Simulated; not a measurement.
# Cu2FeSnS4, r2SCAN: a self-consistent calculation at fixed positions

Program: an electronic-structure code (development build), plane waves with its own PAW datasets. The cell is strained, with displaced atoms. It was generated, and needn't be a real material.

## Input

Lengths are in Å, energies in eV and positions fractional. Keys for the starting density, mixing and convergence are left out.

```yaml
crystal:
  lattice:
    - [0.038359, 5.562344, -0.065038]
    - [5.722955, 0.038359, -0.004987]
    - [2.885565, 2.864357, -5.604011]
  atoms:
    - { symbol: Cu, position: [0.744055, 0.192635, 0.494862] }
    - { symbol: Cu, position: [0.209453, 0.753965, 0.518532] }
    - { symbol: Fe, position: [0.000483, 0.005262, 0.991959] }
    - { symbol: Sn, position: [0.50089, 0.504086, 0.008879] }
    - { symbol: S, position: [0.682252, 0.652981, 0.218227] }
    - { symbol: S, position: [0.381078, 0.906389, 0.744862] }
    - { symbol: S, position: [0.05346, 0.078588, 0.279492] }
    - { symbol: S, position: [0.903393, 0.377247, 0.71764] }
kpoints:
  mp_grid: { grid: [4, 4, 3], shift: [0.0, 0.0, 0.5] }
magnetization:
  spin_polarized: false
scf:
  occupations: { method: fermi_dirac }
  lower_state_search: "off"
hamiltonian:
  pseudopotentials: { kind: paw }
  xc: r2scan
basis:
  ecutwfc: 500
```

## Result

- Free energy: -27410.8707 eV per cell, -3426.3588 eV per atom (its zero depends on the PAW datasets)
- Energy extrapolated to zero smearing: -27410.7684 eV per cell
- Valence electrons: 92
- k-points at the start of the run: 26
- Spin: not polarised

Electrons near each atom are the smooth valence density's integral over a sphere (radii in Å: Cu 1.40, Fe 1.40, Sn 1.40, S 1.32). The spheres may overlap, only waves up to 11 Å⁻¹ are summed, and the values aren't ionic charges.

| Atom | Electrons |
|---|---|
| Cu 1 | 18.86 |
| Cu 2 | 18.39 |
| Fe 3 | 15.64 |
| Sn 4 | 12.12 |
| S 5 | 5.36 |
| S 6 | 5.46 |
| S 7 | 5.49 |
| S 8 | 5.32 |

Long-wave Fourier components of the smooth valence density, as the integral over the cell of the density times exp(-iG·r), in electrons:

| h k l | d, Å | Re | Im |
|---|---|---|---|
| 0 0 1 | 5.568 | -9.94 | 1.60 |
| 0 1 1 | 5.093 | -4.62 | 0.90 |
| 0 1 0 | 5.087 | 11.2 | 1.86 |
| 1 0 1 | 5.022 | 3.03 | -0.14 |
| 1 0 0 | 4.930 | 9.34 | 2.64 |
| 1 1 1 | 4.015 | -7.25 | -10.7 |
| 1 -1 0 | 3.961 | -8.07 | 1.16 |
| 1 1 2 | 3.285 | 48.3 | 18.0 |
| 1 -1 1 | 3.252 | 50.3 | -13.1 |
| 1 1 0 | 3.230 | 48.1 | -1.82 |
| 1 -1 -1 | 3.204 | 48.9 | 12.0 |
| 1 0 2 | 3.121 | 2.49 | 1.61 |
| 0 1 2 | 3.116 | 12.7 | 4.33 |
| 0 1 -1 | 3.112 | -1.91 | -0.43 |

This state isn't known to be the ground state. Spin polarisation was switched off, and a magnetic state may lie much lower.
